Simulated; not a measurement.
# Pt4C4Ca4, r2SCAN: a self-consistent calculation at fixed positions

Program: an electronic-structure code (development build), plane waves with its own PAW datasets. The cell is a known structure type with other elements put in, at an estimated volume. It was generated, and needn't be a real material.

## Input

Lengths are in Å, energies in eV and positions fractional. Keys for the starting density, mixing and convergence are left out.

```yaml
crystal:
  lattice:
    - [6.789605, 0.0, 0.0]
    - [0.0, 4.064695, 0.0]
    - [0.0, 0.0, 7.354449]
  atoms:
    - { symbol: Pt, position: [0.78928, 0.25, 0.38355] }
    - { symbol: Pt, position: [0.71072, 0.75, 0.88355] }
    - { symbol: Pt, position: [0.28928, 0.25, 0.11645] }
    - { symbol: Pt, position: [0.21072, 0.75, 0.61645] }
    - { symbol: C, position: [0.1446, 0.25, 0.4346] }
    - { symbol: C, position: [0.3554, 0.75, 0.9346] }
    - { symbol: C, position: [0.6446, 0.25, 0.0654] }
    - { symbol: C, position: [0.8554, 0.75, 0.5654] }
    - { symbol: Ca, position: [0.4796, 0.75, 0.3234] }
    - { symbol: Ca, position: [0.0204, 0.25, 0.8234] }
    - { symbol: Ca, position: [0.9796, 0.75, 0.1766] }
    - { symbol: Ca, position: [0.5204, 0.25, 0.6766] }
kpoints:
  mp_grid: { grid: [3, 5, 3], shift: [0.5, 0.5, 0.0] }
magnetization:
  spin_polarized: false
scf:
  occupations: { method: fermi_dirac, width: 0.025 }
  lower_state_search: "off"
hamiltonian:
  pseudopotentials: { kind: paw }
  xc: r2scan
basis:
  ecutwfc: 500
```

## Result

- Free energy: -58433.3551 eV per cell, -4869.4463 eV per atom (its zero depends on the PAW datasets)
- Energy extrapolated to zero smearing: -58433.3467 eV per cell
- Valence electrons: 128
- k-points at the start of the run: 12
- Spin: not polarised

Electrons near each atom are the smooth valence density's integral over a sphere (radii in Å: Pt 1.40, C 1.06, Ca 1.40). The spheres may overlap, only waves up to 11 Å⁻¹ are summed, and the values aren't ionic charges.

| Atom | Electrons |
|---|---|
| Pt 1 | 16.98 |
| Pt 2 | 16.98 |
| Pt 3 | 16.98 |
| Pt 4 | 16.98 |
| C 5 | 3.24 |
| C 6 | 3.24 |
| C 7 | 3.24 |
| C 8 | 3.24 |
| Ca 9 | 8.58 |
| Ca 10 | 8.58 |
| Ca 11 | 8.58 |
| Ca 12 | 8.58 |

Long-wave Fourier components of the smooth valence density, as its integral over the cell times exp(-iG·r), in electrons:

| h k l | d, Å | Re | Im |
|---|---|---|---|
| 1 0 1 | 4.989 | -4.55 | 0.00 |
| 1 0 -1 | 4.989 | -4.55 | 0.00 |
| 0 0 2 | 3.677 | -2.99 | 0.00 |
| 0 1 1 | 3.558 | -14.8 | 0.00 |
| 0 1 -1 | 3.558 | 14.8 | 0.00 |
| 2 0 0 | 3.395 | -21.5 | 0.00 |
| 1 0 2 | 3.233 | -36.9 | 0.00 |
| 1 0 -2 | 3.233 | 36.9 | 0.00 |
| 1 1 1 | 3.151 | -27.3 | 0.00 |
| 1 1 -1 | 3.151 | -27.3 | 0.00 |
| 1 -1 1 | 3.151 | 27.3 | 0.00 |
| 1 -1 -1 | 3.151 | 27.3 | 0.00 |
| 2 0 1 | 3.082 | 15.6 | 0.00 |
| 2 0 -1 | 3.082 | -15.6 | 0.00 |

This state isn't known to be the ground state.
